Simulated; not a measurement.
# Rb2PtCl6, a composed functional: a self-consistent calculation at fixed positions

Program: an electronic-structure code (development build), plane waves with its own PAW datasets. The cell is a known structure type with other elements put in, at an estimated volume, with no exact symmetry. It was generated, and needn't be a real material.

## Input

Lengths are in Å, energies in eV and positions fractional. Keys for the starting density, mixing and convergence are left out.

```yaml
crystal:
  lattice:
    - [0.00955367, 4.95011339, 4.94169144]
    - [4.93160164, -0.00587228, 4.9571174]
    - [4.91973815, 4.95367485, 0.0059912]
  atoms:
    - { symbol: Rb, position: [0.249363, 0.240825, 0.241908] }
    - { symbol: Rb, position: [0.744581, 0.740305, 0.751399] }
    - { symbol: Pt, position: [0.995891, 0.996318, 0.000186] }
    - { symbol: Cl, position: [0.747644, 0.233004, 0.254081] }
    - { symbol: Cl, position: [0.249584, 0.768632, 0.240148] }
    - { symbol: Cl, position: [0.251946, 0.732449, 0.758171] }
    - { symbol: Cl, position: [0.766853, 0.235404, 0.749965] }
    - { symbol: Cl, position: [0.231276, 0.237149, 0.768336] }
    - { symbol: Cl, position: [0.769945, 0.75989, 0.219107] }
kpoints:
  mp_grid: { grid: [3, 3, 3], shift: [0.0, 0.0, 0.5] }
magnetization:
  spin_polarized: false
scf:
  occupations: { method: fermi_dirac, width: 0.074 }
  lower_state_search: "off"
hamiltonian:
  pseudopotentials: { kind: paw }
  xc: { exchange: pbe, correlation: lda }
basis:
  ecutwfc: 420
```

## Result

- Free energy: -25830.6766 eV per cell, -2870.0752 eV per atom (its zero depends on the PAW datasets)
- Energy extrapolated to zero smearing: -25830.6766 eV per cell
- Valence electrons: 78
- k-points at the start of the run: 14
- Spin: not polarised

Electrons near each atom are the smooth valence density's integral over a sphere (radii in Å: Rb 1.40, Pt 1.40, Cl 1.28). The spheres may overlap, only waves up to 11 Å⁻¹ are summed, and the values aren't ionic charges.

| Atom | Electrons |
|---|---|
| Rb 1 | 7.46 |
| Rb 2 | 7.46 |
| Pt 3 | 16.95 |
| Cl 4 | 6.20 |
| Cl 5 | 6.20 |
| Cl 6 | 6.18 |
| Cl 7 | 6.23 |
| Cl 8 | 6.26 |
| Cl 9 | 6.29 |

Long-wave Fourier components of the smooth valence density, as its integral over the cell times exp(-iG·r), in electrons:

| h k l | d, Å | Re | Im |
|---|---|---|---|
| 0 1 0 | 5.718 | 17.3 | 0.36 |
| 1 1 1 | 5.709 | 15.6 | 0.75 |
| 0 0 1 | 5.699 | 18.0 | 0.08 |
| 1 0 0 | 5.694 | 16.9 | 0.31 |
| 1 0 1 | 4.955 | 12.5 | 0.05 |
| 1 1 0 | 4.946 | 12.6 | 0.14 |
| 0 1 1 | 4.921 | 12.5 | -0.76 |
| 0 1 -1 | 3.504 | 13.6 | 2.53 |
| 2 1 1 | 3.497 | 13.4 | 3.06 |
| 1 2 1 | 3.496 | 13.3 | 0.06 |
| 1 -1 0 | 3.492 | 13.5 | 0.77 |
| 1 1 2 | 3.491 | 13.2 | 2.20 |
| 1 0 -1 | 3.481 | 13.6 | -0.36 |
| 1 -1 1 | 2.989 | 10.0 | 0.05 |

This state isn't known to be the ground state.
